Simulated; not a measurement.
# Mg2Sb2Ba, PBE: a self-consistent calculation at fixed positions

Program: an electronic-structure code (development build), plane waves with its own PAW datasets. The cell is a slab in vacuum. It was generated, and needn't be a real material.

## Input

Lengths are in Å, energies in eV and positions fractional. Keys for the starting density, mixing and convergence are left out.

```yaml
crystal:
  lattice:
    - [4.766018, 0.0, 0.0]
    - [-0.132343, -8.204701, 0.0]
    - [0.0, 0.0, 11.301096]
  atoms:
    - { symbol: Mg, position: [0.581904, 0.376248, 0.186022] }
    - { symbol: Mg, position: [0.077204, 0.628135, 0.304199] }
    - { symbol: Sb, position: [0.554502, 0.738125, 0.181647] }
    - { symbol: Sb, position: [0.074712, 0.273632, 0.31128] }
    - { symbol: Ba, position: [0.094739, 0.020931, 0.063083] }
kpoints:
  mp_grid: { grid: [4, 3, 1], shift: [0.5, 0.0, 0.0] }
magnetization:
  spin_polarized: false
scf:
  occupations: { method: fermi_dirac }
  lower_state_search: "off"
hamiltonian:
  pseudopotentials: { kind: paw }
  xc: pbe
basis:
  ecutwfc: 420
```

## Result

- Free energy: -22766.7738 eV per cell, -4553.3548 eV per atom (its zero depends on the PAW datasets)
- Energy extrapolated to zero smearing: -22766.7631 eV per cell
- Valence electrons: 60
- k-points at the start of the run: 6
- Spin: not polarised

Electrons near each atom are the smooth valence density's integral over a sphere (radii in Å: Mg 1.40, Sb 1.40, Ba 1.40). The spheres may overlap, only waves up to 11 Å⁻¹ are summed, and the values aren't ionic charges.

| Atom | Electrons |
|---|---|
| Mg 1 | 8.81 |
| Mg 2 | 8.78 |
| Sb 3 | 13.12 |
| Sb 4 | 13.08 |
| Ba 5 | 7.32 |

Long-wave Fourier components of the smooth valence density, as its integral over the cell times exp(-iG·r), in electrons:

| h k l | d, Å | Re | Im |
|---|---|---|---|
| 0 0 1 | 11.301 | 9.36 | -48.1 |
| 0 1 0 | 8.205 | -8.07 | -0.77 |
| 0 1 1 | 6.639 | 6.37 | 16.7 |
| 0 1 -1 | 6.639 | 6.91 | -6.29 |
| 0 0 2 | 5.651 | -25.6 | -6.86 |
| 1 0 0 | 4.765 | 4.39 | -4.51 |
| 0 1 2 | 4.654 | 23.1 | -4.59 |
| 0 1 -2 | 4.654 | 5.99 | 3.80 |
| 1 0 1 | 4.391 | -11.6 | 1.70 |
| 1 0 -1 | 4.391 | -6.69 | 5.14 |
| 1 -1 0 | 4.150 | 7.44 | 8.45 |
| 0 2 0 | 4.102 | -16.5 | 0.32 |
| 1 1 0 | 4.092 | -0.07 | -13.6 |
| 1 -1 1 | 3.896 | 16.3 | -7.63 |

This state isn't known to be the ground state.
